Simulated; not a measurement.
# Zn2Al4Se8, r2SCAN: a self-consistent calculation at fixed positions

Program: an electronic-structure code (development build), plane waves with its own PAW datasets. The cell is a slab in vacuum. It was generated, and needn't be a real material.

## Input

Lengths are in Å, energies in eV and positions fractional. Keys for the starting density, mixing and convergence are left out.

```yaml
crystal:
  lattice:
    - [6.453139, 0.0, 0.0]
    - [2.201274, -4.86783, 0.0]
    - [0.0, 0.0, 25.99898554]
  atoms:
    - { symbol: Zn, position: [0.181936, 0.903578, 0.38081501] }
    - { symbol: Zn, position: [0.522803, 0.707036, 0.55259156] }
    - { symbol: Al, position: [0.54106, 0.229626, 0.32693583] }
    - { symbol: Al, position: [0.976495, 0.022579, 0.51532491] }
    - { symbol: Se, position: [0.986309, 0.268154, 0.43777367] }
    - { symbol: Se, position: [0.418423, 0.042457, 0.6266847] }
    - { symbol: Se, position: [0.631377, 0.943815, 0.4775599] }
    - { symbol: Se, position: [0.030138, 0.756151, 0.67306417] }
    - { symbol: Se, position: [0.843716, 0.830009, 0.35815567] }
    - { symbol: Se, position: [0.23403, 0.634623, 0.53461638] }
    - { symbol: Se, position: [0.475165, 0.516484, 0.3989892] }
    - { symbol: Se, position: [0.873603, 0.339386, 0.58069987] }
    - { symbol: Al, position: [0.360008, 0.315176, 0.46643851] }
    - { symbol: Al, position: [0.810751, 0.124572, 0.64765926] }
kpoints:
  mp_grid: { grid: [3, 4, 1], shift: [0.5, 0.0, 0.0] }
magnetization:
  spin_polarized: false
scf:
  occupations: { method: fermi_dirac }
  lower_state_search: "off"
hamiltonian:
  pseudopotentials: { kind: paw }
  xc: r2scan
efield:
  axis: 3
  dipole_correction: true
basis:
  ecutwfc: 500
```

## Result

- Free energy: -52640.3431 eV per cell, -3760.0245 eV per atom (its zero depends on the PAW datasets)
- Energy extrapolated to zero smearing: -52640.2232 eV per cell
- Valence electrons: 164
- k-points at the start of the run: 7
- Spin: not polarised

Electrons near each atom are the smooth valence density's integral over a sphere (radii in Å: Zn 1.40, Al 1.40, Se 1.40). The spheres may overlap, only waves up to 11 Å⁻¹ are summed, and the values aren't ionic charges.

| Atom | Electrons |
|---|---|
| Zn 1 | 11.44 |
| Zn 2 | 11.62 |
| Al 3 | 1.93 |
| Al 4 | 2.52 |
| Se 5 | 15.14 |
| Se 6 | 14.84 |
| Se 7 | 15.32 |
| Se 8 | 15.11 |
| Se 9 | 15.04 |
| Se 10 | 15.57 |
| Se 11 | 15.35 |
| Se 12 | 15.32 |
| Al 13 | 2.65 |
| Al 14 | 2.57 |

Long-wave Fourier components of the smooth valence density, as its integral over the cell times exp(-iG·r), in electrons:

| h k l | d, Å | Re | Im |
|---|---|---|---|
| 0 0 1 | 25.999 | -130 | 1.71 |
| 0 0 2 | 12.999 | 53.5 | 1.92 |
| 0 0 3 | 8.666 | 13.4 | -7.47 |
| 0 0 4 | 6.500 | -37.0 | 5.69 |
| 1 0 0 | 5.880 | 4.96 | 0.49 |
| 1 0 1 | 5.735 | 8.55 | 2.26 |
| 1 0 -1 | 5.735 | -5.89 | -3.37 |
| 1 0 2 | 5.357 | -20.3 | 2.47 |
| 1 0 -2 | 5.357 | -5.17 | -0.75 |
| 0 0 5 | 5.200 | 23.4 | 6.58 |
| 0 1 0 | 4.868 | 9.68 | 25.1 |
| 1 0 3 | 4.866 | 16.8 | -11.1 |
| 1 0 -3 | 4.866 | 14.0 | 8.04 |
| 1 1 0 | 4.860 | 9.16 | 0.51 |

This state isn't known to be the ground state.
